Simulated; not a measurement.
# Zn2F2, PBE: a self-consistent calculation at fixed positions

Program: an electronic-structure code (development build), plane waves with its own PAW datasets. The cell is a known structure type with other elements put in, then strained and with its atoms displaced. It was generated, and needn't be a real material.

## Input

Lengths are in Å, energies in eV and positions fractional. Keys for the starting density, mixing and convergence are left out.

```yaml
crystal:
  lattice:
    - [0.034678, 3.0254, 2.998819]
    - [3.205993, -0.113252, 3.146748]
    - [2.998328, 2.965665, 0.094413]
  atoms:
    - { symbol: Zn, position: [0.461129, 0.484713, 0.492483] }
    - { symbol: Zn, position: [0.753455, 0.741718, 0.768717] }
    - { symbol: F, position: [0.998134, 0.033737, 0.97821] }
    - { symbol: F, position: [0.284082, 0.250953, 0.257157] }
kpoints:
  mp_grid: { grid: [5, 5, 5], shift: [0.5, 0.0, 0.5] }
magnetization:
  spin_polarized: false
scf:
  occupations: { method: fermi_dirac }
  lower_state_search: "off"
hamiltonian:
  pseudopotentials: { kind: paw }
  xc: pbe
basis:
  ecutwfc: 420
```

## Result

- Free energy: -8252.3646 eV per cell, -2063.0911 eV per atom (its zero depends on the PAW datasets)
- Energy extrapolated to zero smearing: -8252.3456 eV per cell
- Valence electrons: 38
- k-points at the start of the run: 63
- Spin: not polarised

Electrons near each atom are the smooth valence density's integral over a sphere (radii in Å: Zn 1.40, F 0.96). The spheres may overlap, only waves up to 11 Å⁻¹ are summed, and the values aren't ionic charges.

| Atom | Electrons |
|---|---|
| Zn 1 | 10.90 |
| Zn 2 | 10.88 |
| F 3 | 6.59 |
| F 4 | 6.59 |

Long-wave Fourier components of the smooth valence density, as its integral over the cell times exp(-iG·r), in electrons:

| h k l | d, Å | Re | Im |
|---|---|---|---|
| 0 1 0 | 3.705 | -3.83 | 1.09 |
| 1 1 1 | 3.529 | -1.71 | -7.07 |
| 1 0 0 | 3.474 | -3.81 | 1.08 |
| 0 0 1 | 3.386 | -2.22 | 3.29 |
| 0 1 1 | 3.074 | -0.08 | 1.63 |
| 1 0 1 | 3.048 | -0.16 | 5.95 |
| 1 1 0 | 3.018 | -0.45 | 2.62 |
| 1 2 1 | 2.244 | 21.8 | 0.59 |
| 1 -1 0 | 2.227 | 22.5 | 0.58 |
| 0 1 -1 | 2.160 | 21.8 | 0.18 |
| 2 1 1 | 2.130 | 20.1 | 1.07 |
| 1 1 2 | 2.107 | 20.8 | 0.48 |
| 1 0 -1 | 2.074 | 21.2 | 0.71 |
| 0 2 1 | 1.924 | -2.32 | -5.02 |

This state isn't known to be the ground state.
